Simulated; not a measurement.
# SiNH4, a composed functional: a self-consistent calculation at fixed positions

Program: an electronic-structure code (development build), plane waves with its own PAW datasets. The system is an isolated atom, molecule or cluster in a periodic box.

## Input

Lengths are in Å, energies in eV and positions fractional. Keys for the starting density, mixing and convergence are left out.

```yaml
crystal:
  lattice:
    - [11.495815, 0.0, 0.0]
    - [0.0, 11.642678, 0.0]
    - [0.0, 0.0, 10.903841]
  atoms:
    - { symbol: Si, position: [0.494064832, 0.442912799, 0.462056952], spin: 1.0 }
    - { symbol: "N", position: [0.432424466, 0.579373236, 0.507214539] }
    - { symbol: H, position: [0.605146921, 0.457543068, 0.409297828] }
    - { symbol: H, position: [0.504505947, 0.367821202, 0.566011114] }
    - { symbol: H, position: [0.394853079, 0.563458974, 0.590702172] }
    - { symbol: H, position: [0.50255804, 0.632178798, 0.526701675] }
kpoints:
  mp_grid: { grid: [1, 1, 1], shift: [0.0, 0.0, 0.0] }
magnetization:
  spin_polarized: true
scf:
  occupations: { method: gaussian, width: 0.1283 }
hamiltonian:
  pseudopotentials: { kind: paw }
  xc:
    exchange: { pbe: { weight: 1.0, kappa: 1.138, mu: 0.2115 } }
    correlation: lda
basis:
  ecutwfc: 420
```

## Result

- Free energy: -1107.5326 eV per cell, -184.5888 eV per atom (its zero depends on the PAW datasets)
- Energy extrapolated to zero smearing: -1107.5326 eV per cell
- Valence electrons: 13
- k-points at the start of the run: 1
- Spin: collinear
- Total spin moment of the cell: about 1.0 μB

Electrons near each atom are the smooth valence density's integral over a sphere (radii in Å: Si 1.40, N 1.02, H 0.66). The spheres may overlap, only waves up to 11 Å⁻¹ are summed, and the values aren't ionic charges. The spin moments are the program's own, from other spheres that don't overlap.

| Atom | Electrons | Spin moment, μB |
|---|---|---|
| Si 1 | 4.02 | 0.05 |
| N 2 | 5.31 | 0.02 |
| H 3 | 0.78 | 0.02 |
| H 4 | 0.77 | 0.03 |
| H 5 | 0.96 | 0.00 |
| H 6 | 0.93 | 0.01 |

Long-wave Fourier components of the smooth valence density, as its integral over the cell times exp(-iG·r), in electrons:

| h k l | d, Å | Re | Im |
|---|---|---|---|
| 0 1 0 | 11.643 | -10.8 | 1.14 |
| 1 0 0 | 11.496 | -11.5 | -2.16 |
| 0 0 1 | 10.904 | -11.8 | -0.20 |
| 1 1 0 | 8.180 | 10.9 | 0.84 |
| 1 -1 0 | 8.180 | 8.21 | 2.71 |
| 0 1 1 | 7.959 | 9.37 | -0.96 |
| 0 1 -1 | 7.959 | 10.3 | -1.58 |
| 1 0 1 | 7.911 | 11.1 | 2.21 |
| 1 0 -1 | 7.911 | 9.93 | 1.97 |
| 1 1 1 | 6.543 | -10.1 | -0.82 |
| 1 1 -1 | 6.543 | -9.81 | -0.52 |
| 1 -1 1 | 6.543 | -8.38 | -3.09 |
| 1 -1 -1 | 6.543 | -6.53 | -2.49 |
| 0 2 0 | 5.821 | 5.73 | -2.06 |

This state isn't known to be the ground state.
